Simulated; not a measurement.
# Lu4S8Mg2, r2SCAN: a self-consistent calculation at fixed positions

Program: an electronic-structure code (development build), plane waves with its own PAW datasets. The cell is a known structure type with other elements put in, at an estimated volume, with no exact symmetry. It was generated, and needn't be a real material.

## Input

Lengths are in Å, energies in eV and positions fractional. Keys for the starting density, mixing and convergence are left out.

```yaml
crystal:
  lattice:
    - [-0.09274291, 5.45187545, 5.56812986]
    - [5.42554214, -0.19371555, 5.6691025]
    - [5.35244363, 5.47974859, -0.12061705]
  atoms:
    - { symbol: Lu, position: [0.62064, 0.629673, 0.624107] }
    - { symbol: Lu, position: [0.134754, 0.634981, 0.615701] }
    - { symbol: Lu, position: [0.628523, 0.624363, 0.126493] }
    - { symbol: Lu, position: [0.626149, 0.115582, 0.636264] }
    - { symbol: S, position: [0.378358, 0.364915, 0.381519] }
    - { symbol: S, position: [0.377201, 0.878004, 0.871092] }
    - { symbol: S, position: [0.367152, 0.376493, 0.892156] }
    - { symbol: S, position: [0.887214, 0.368319, 0.877167] }
    - { symbol: S, position: [0.865197, 0.386211, 0.362657] }
    - { symbol: S, position: [0.887183, 0.876988, 0.881821] }
    - { symbol: S, position: [0.368905, 0.872713, 0.377433] }
    - { symbol: S, position: [0.862141, 0.881699, 0.361386] }
    - { symbol: Mg, position: [0.007791, 0.005626, 0.006833] }
    - { symbol: Mg, position: [0.251103, 0.257699, 0.252818] }
kpoints:
  mp_grid: { grid: [3, 3, 3], shift: [0.0, 0.0, 0.0] }
magnetization:
  spin_polarized: false
scf:
  occupations: { method: cold, width: 0.0664 }
  lower_state_search: "off"
hamiltonian:
  pseudopotentials: { kind: paw }
  xc: r2scan
basis:
  ecutwfc: 500
```

## Result

- Free energy: -70102.3797 eV per cell, -5007.3128 eV per atom (its zero depends on the PAW datasets)
- Energy extrapolated to zero smearing: -70102.3797 eV per cell
- Valence electrons: 168
- k-points at the start of the run: 14
- Spin: not polarised

Electrons near each atom are the smooth valence density's integral over a sphere (radii in Å: Lu 1.40, S 1.32, Mg 1.40). The spheres may overlap, only waves up to 11 Å⁻¹ are summed, and the values aren't ionic charges.

| Atom | Electrons |
|---|---|
| Lu 1 | 22.70 |
| Lu 2 | 22.69 |
| Lu 3 | 22.72 |
| Lu 4 | 22.66 |
| S 5 | 5.44 |
| S 6 | 5.44 |
| S 7 | 5.40 |
| S 8 | 5.38 |
| S 9 | 5.43 |
| S 10 | 5.41 |
| S 11 | 5.43 |
| S 12 | 5.41 |
| Mg 13 | 9.25 |
| Mg 14 | 9.15 |

Long-wave Fourier components of the smooth valence density, as its integral over the cell times exp(-iG·r), in electrons:

| h k l | d, Å | Re | Im |
|---|---|---|---|
| 0 1 0 | 6.556 | -20.7 | 24.6 |
| 0 0 1 | 6.438 | -22.0 | 21.4 |
| 1 0 0 | 6.405 | -23.6 | 21.2 |
| 1 1 1 | 6.260 | -23.2 | -21.4 |
| 1 1 0 | 5.676 | 0.85 | -0.43 |
| 1 0 1 | 5.558 | 2.24 | -0.42 |
| 0 1 1 | 5.434 | -0.36 | -0.06 |
| 0 1 -1 | 4.052 | 15.6 | -6.59 |
| 1 -1 0 | 3.945 | 15.5 | 2.06 |
| 1 0 -1 | 3.934 | 15.6 | 3.81 |
| 1 2 1 | 3.916 | 15.2 | -5.46 |
| 2 1 1 | 3.895 | 15.4 | -0.62 |
| 1 1 2 | 3.828 | 15.3 | -2.19 |
| 1 2 0 | 3.445 | 31.9 | 36.8 |

This state isn't known to be the ground state.
